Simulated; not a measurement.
# Ce2Fe4, a composed functional: a self-consistent calculation at fixed positions

Program: an electronic-structure code (development build), plane waves with its own PAW datasets. The cell is a known structure type with other elements put in, then strained and with its atoms displaced. It was generated, and needn't be a real material.

## Input

Lengths are in Å, energies in eV and positions fractional. Keys for the starting density, mixing and convergence are left out.

```yaml
crystal:
  lattice:
    - [0.013623, 3.877023, 3.832899]
    - [3.853409, -0.018906, 3.865427]
    - [3.865762, 3.921904, -0.031259]
  atoms:
    - { symbol: Ce, position: [0.020931, 0.991103, 0.010091] }
    - { symbol: Ce, position: [0.278015, 0.241241, 0.28803] }
    - { symbol: Fe, position: [0.596858, 0.628048, 0.663193] }
    - { symbol: Fe, position: [0.085857, 0.611766, 0.678685] }
    - { symbol: Fe, position: [0.623924, 0.623919, 0.131866] }
    - { symbol: Fe, position: [0.666539, 0.105725, 0.598752] }
kpoints:
  mp_grid: { grid: [2, 2, 2], shift: [0, 0, 0] }
magnetization:
  spin_polarized: false
scf:
  occupations: { method: fermi_dirac }
hamiltonian:
  pseudopotentials: { kind: paw }
  xc: { exchange: pbe, correlation: pbe, exx: { coeff: 0.075 } }
basis:
  ecutwfc: 420
```

## Result

The hybrid ran on the mesh above. Its free energy and density were then corrected to a 4×4×4 mesh, by adding the change that a PBE run showed between the two meshes.

- Free energy: -31067.4056 eV per cell, -5177.9009 eV per atom (its zero depends on the PAW datasets)
- Valence electrons: 88
- k-points at the start of the run: 8
- Spin: not polarised

Electrons near each atom are the smooth valence density's integral over a sphere (radii in Å: Ce 1.40, Fe 1.40). The spheres may overlap, only waves up to 11 Å⁻¹ are summed, and the values aren't ionic charges.

| Atom | Electrons |
|---|---|
| Ce 1 | 9.35 |
| Ce 2 | 9.35 |
| Fe 3 | 15.47 |
| Fe 4 | 15.50 |
| Fe 5 | 15.48 |
| Fe 6 | 15.49 |

Long-wave Fourier components of the smooth valence density, as its integral over the cell times exp(-iG·r), in electrons:

| h k l | d, Å | Re | Im |
|---|---|---|---|
| 0 0 1 | 4.508 | -9.16 | 14.1 |
| 0 1 0 | 4.489 | -10.9 | 12.7 |
| 1 1 1 | 4.461 | -8.53 | -14.0 |
| 1 0 0 | 4.440 | -9.94 | 13.8 |
| 1 0 1 | 3.909 | 0.04 | 1.40 |
| 1 1 0 | 3.864 | -0.12 | -0.37 |
| 0 1 1 | 3.853 | -9.69 | 1.46 |
| 0 1 -1 | 2.771 | 6.28 | 8.38 |
| 1 1 2 | 2.753 | 6.57 | -0.31 |
| 1 -1 0 | 2.735 | 7.99 | 2.81 |
| 1 2 1 | 2.729 | 7.37 | -1.36 |
| 1 0 -1 | 2.728 | 7.30 | -6.62 |
| 2 1 1 | 2.726 | 6.82 | -9.28 |
| 1 0 2 | 2.366 | 17.5 | 16.2 |

This state isn't known to be the ground state.
